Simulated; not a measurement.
# Cl4Be2, r2SCAN: a self-consistent calculation at fixed positions

Program: an electronic-structure code (development build), plane waves with its own PAW datasets. The cell is a known structure type with other elements put in, then strained and with its atoms displaced. It was generated, and needn't be a real material.

## Input

Lengths are in Å, energies in eV and positions fractional. Keys for the starting density, mixing and convergence are left out.

```yaml
crystal:
  lattice:
    - [-0.048109, 0.01415, 5.340812]
    - [5.383346, 0.018007, -0.048029]
    - [2.732637, 5.012543, -2.681155]
  atoms:
    - { symbol: Cl, position: [0.064685, 0.141478, 0.225937] }
    - { symbol: Cl, position: [0.909862, 0.893348, 0.785461] }
    - { symbol: Cl, position: [0.411624, 0.344477, 0.787041] }
    - { symbol: Cl, position: [0.667222, 0.618126, 0.250014] }
    - { symbol: Be, position: [0.183018, 0.049953, 0.009263] }
    - { symbol: Be, position: [0.756588, 0.006163, 0.988515] }
kpoints:
  mp_grid: { grid: [4, 4, 4], shift: [0.5, 0.5, 0.0] }
magnetization:
  spin_polarized: false
scf:
  occupations: { method: fermi_dirac }
  lower_state_search: "off"
hamiltonian:
  pseudopotentials: { kind: paw }
  xc: r2scan
basis:
  ecutwfc: 500
```

## Result

- Free energy: -4528.9782 eV per cell, -754.8297 eV per atom (its zero depends on the PAW datasets)
- Energy extrapolated to zero smearing: -4528.9782 eV per cell
- Valence electrons: 32
- k-points at the start of the run: 32
- Spin: not polarised

Electrons near each atom are the smooth valence density's integral over a sphere (radii in Å: Cl 1.28, Be 1.31). The spheres may overlap, only waves up to 11 Å⁻¹ are summed, and the values aren't ionic charges.

| Atom | Electrons |
|---|---|
| Cl 1 | 6.29 |
| Cl 2 | 6.28 |
| Cl 3 | 6.23 |
| Cl 4 | 6.19 |
| Be 5 | 2.01 |
| Be 6 | 2.20 |

Long-wave Fourier components of the smooth valence density, as the integral over the cell of the density times exp(-iG·r), in electrons:

| h k l | d, Å | Re | Im |
|---|---|---|---|
| 0 0 1 | 5.011 | 5.51 | -0.29 |
| 0 1 1 | 4.755 | 3.44 | 0.62 |
| 0 1 0 | 4.729 | 2.45 | -1.92 |
| 1 0 0 | 4.723 | 2.56 | 2.76 |
| 1 0 -1 | 4.702 | -1.35 | 2.01 |
| 1 -1 -1 | 3.825 | 0.26 | 0.01 |
| 1 1 0 | 3.757 | 2.05 | 0.06 |
| 1 -1 -2 | 3.042 | -13.5 | -0.66 |
| 1 -1 0 | 3.039 | 13.8 | -1.14 |
| 1 1 1 | 3.018 | -12.8 | 2.21 |
| 1 1 -1 | 2.994 | 13.9 | -0.03 |
| 0 1 2 | 2.847 | -0.17 | 0.40 |
| 1 0 1 | 2.839 | 2.18 | -1.46 |
| 0 1 -1 | 2.830 | 0.69 | -1.87 |

This state isn't known to be the ground state.
